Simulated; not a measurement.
# YbAs2Ni2, HSE06: a self-consistent calculation at fixed positions

Program: an electronic-structure code (development build), plane waves with its own PAW datasets. The cell is a known structure type with other elements put in, at an estimated volume. It was generated, and needn't be a real material.

## Input

Lengths are in Å, energies in eV and positions fractional. Keys for the starting density, mixing and convergence are left out.

```yaml
crystal:
  lattice:
    - [0.0, 3.94077449, 0.0]
    - [3.94077449, 0.0, 0.0]
    - [1.97038725, 1.97038725, -4.79322245]
  atoms:
    - { symbol: Yb, position: [0.0, 0.0, 0.0], spin: 1.0 }
    - { symbol: As, position: [0.375, 0.375, 0.25] }
    - { symbol: As, position: [0.625, 0.625, 0.75] }
    - { symbol: Ni, position: [0.75, 0.25, 0.5], spin: 2.0 }
    - { symbol: Ni, position: [0.25, 0.75, 0.5], spin: 2.0 }
kpoints:
  mp_grid: { grid: [3, 3, 2], shift: [0, 0, 0] }
magnetization:
  spin_polarized: true
scf:
  occupations: { method: fermi_dirac }
hamiltonian:
  pseudopotentials: { kind: paw }
  xc: hse06
basis:
  ecutwfc: 420
```

## Result

The hybrid ran on the mesh above. Its free energy and density were then corrected to a 5×5×4 mesh, by adding the change that a PBE run showed between the two meshes.

- Free energy: -35187.2559 eV per cell, -7037.4512 eV per atom (its zero depends on the PAW datasets)
- Valence electrons: 90
- k-points at the start of the run: 8
- Spin: collinear, with every site's spin moment under 0.01 μB

Electrons near each atom are the smooth valence density's integral over a sphere (radii in Å: Yb 1.40, As 1.40, Ni 1.38). The spheres may overlap, only waves up to 11 Å⁻¹ are summed, and the values aren't ionic charges.

| Atom | Electrons |
|---|---|
| Yb 1 | 22.25 |
| As 2 | 14.59 |
| As 3 | 14.59 |
| Ni 4 | 18.18 |
| Ni 5 | 18.18 |

Long-wave Fourier components of the smooth valence density, as its integral over the cell times exp(-iG·r), in electrons:

| h k l | d, Å | Re | Im |
|---|---|---|---|
| 0 0 1 | 4.793 | -11.8 | 0.00 |
| 0 1 0 | 3.645 | 2.41 | 0.00 |
| 0 1 1 | 3.645 | 2.40 | 0.00 |
| 1 0 0 | 3.645 | 2.41 | 0.00 |
| 1 0 1 | 3.645 | 2.40 | 0.00 |
| 1 1 1 | 2.787 | 8.44 | 0.00 |
| 1 -1 0 | 2.787 | 8.44 | 0.00 |
| 0 1 -1 | 2.482 | 26.9 | 0.00 |
| 1 0 -1 | 2.482 | 26.9 | 0.00 |
| 0 1 2 | 2.482 | 26.9 | 0.00 |
| 1 0 2 | 2.482 | 26.9 | 0.00 |
| 1 -1 1 | 2.409 | 38.5 | 0.00 |
| 1 -1 -1 | 2.409 | 38.5 | 0.00 |
| 1 1 0 | 2.409 | 38.5 | 0.00 |

This state isn't known to be the ground state.
